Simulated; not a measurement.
# Eu2As2Ag2, r2SCAN: a self-consistent calculation at fixed positions

Program: an electronic-structure code (development build), plane waves with its own PAW datasets. The cell is disordered. It was generated, and needn't be a real material.

## Input

Lengths are in Å, energies in eV and positions fractional. Keys for the starting density, mixing and convergence are left out.

```yaml
crystal:
  lattice:
    - [6.270412, 0.158477, -0.242301]
    - [0.27414, 5.305868, 0.119195]
    - [-0.383364, -0.117507, 4.831961]
  atoms:
    - { symbol: Eu, position: [0.065837, 0.316583, 0.115256] }
    - { symbol: Eu, position: [0.786718, 0.836259, 0.751388] }
    - { symbol: As, position: [0.365844, 0.871883, 0.982691] }
    - { symbol: As, position: [0.585231, 0.524545, 0.27441] }
    - { symbol: Ag, position: [0.207845, 0.803354, 0.455157] }
    - { symbol: Ag, position: [0.412174, 0.281947, 0.673685] }
kpoints:
  mp_grid: { grid: [3, 4, 4], shift: [0.0, 0.0, 0.0] }
magnetization:
  spin_polarized: false
scf:
  occupations: { method: gaussian, width: 0.1113 }
  lower_state_search: standard
hamiltonian:
  pseudopotentials: { kind: paw }
  xc: r2scan
basis:
  ecutwfc: 500
```

## Result

- Free energy: -42483.8962 eV per cell, -7080.6494 eV per atom (its zero depends on the PAW datasets)
- Energy extrapolated to zero smearing: -42483.8561 eV per cell
- Valence electrons: 102
- k-points at the start of the run: 26
- Spin: not polarised

Electrons near each atom are the smooth valence density's integral over a sphere (radii in Å: Eu 1.40, As 1.40, Ag 1.40). The spheres may overlap, only waves up to 11 Å⁻¹ are summed, and the values aren't ionic charges.

| Atom | Electrons |
|---|---|
| Eu 1 | 14.69 |
| Eu 2 | 14.70 |
| As 3 | 14.13 |
| As 4 | 14.01 |
| Ag 5 | 18.11 |
| Ag 6 | 18.04 |

Long-wave Fourier components of the smooth valence density, as its integral over the cell times exp(-iG·r), in electrons:

| h k l | d, Å | Re | Im |
|---|---|---|---|
| 1 0 0 | 6.215 | -14.3 | -20.5 |
| 0 1 0 | 5.299 | -0.23 | 10.0 |
| 0 0 1 | 4.815 | -2.38 | 2.98 |
| 1 1 0 | 4.192 | 2.36 | -6.14 |
| 1 0 -1 | 4.044 | 8.75 | 12.0 |
| 1 -1 0 | 3.890 | 8.21 | -8.89 |
| 1 0 1 | 3.606 | -0.77 | -3.16 |
| 0 1 1 | 3.569 | 3.64 | 10.4 |
| 0 1 -1 | 3.558 | 2.31 | -22.7 |
| 1 1 -1 | 3.290 | 11.9 | -1.44 |
| 1 -1 -1 | 3.145 | -11.6 | 9.36 |
| 2 0 0 | 3.108 | -3.76 | 3.11 |
| 1 1 1 | 3.047 | -43.4 | -35.9 |
| 1 -1 1 | 2.919 | 0.35 | 27.2 |

This state isn't known to be the ground state.
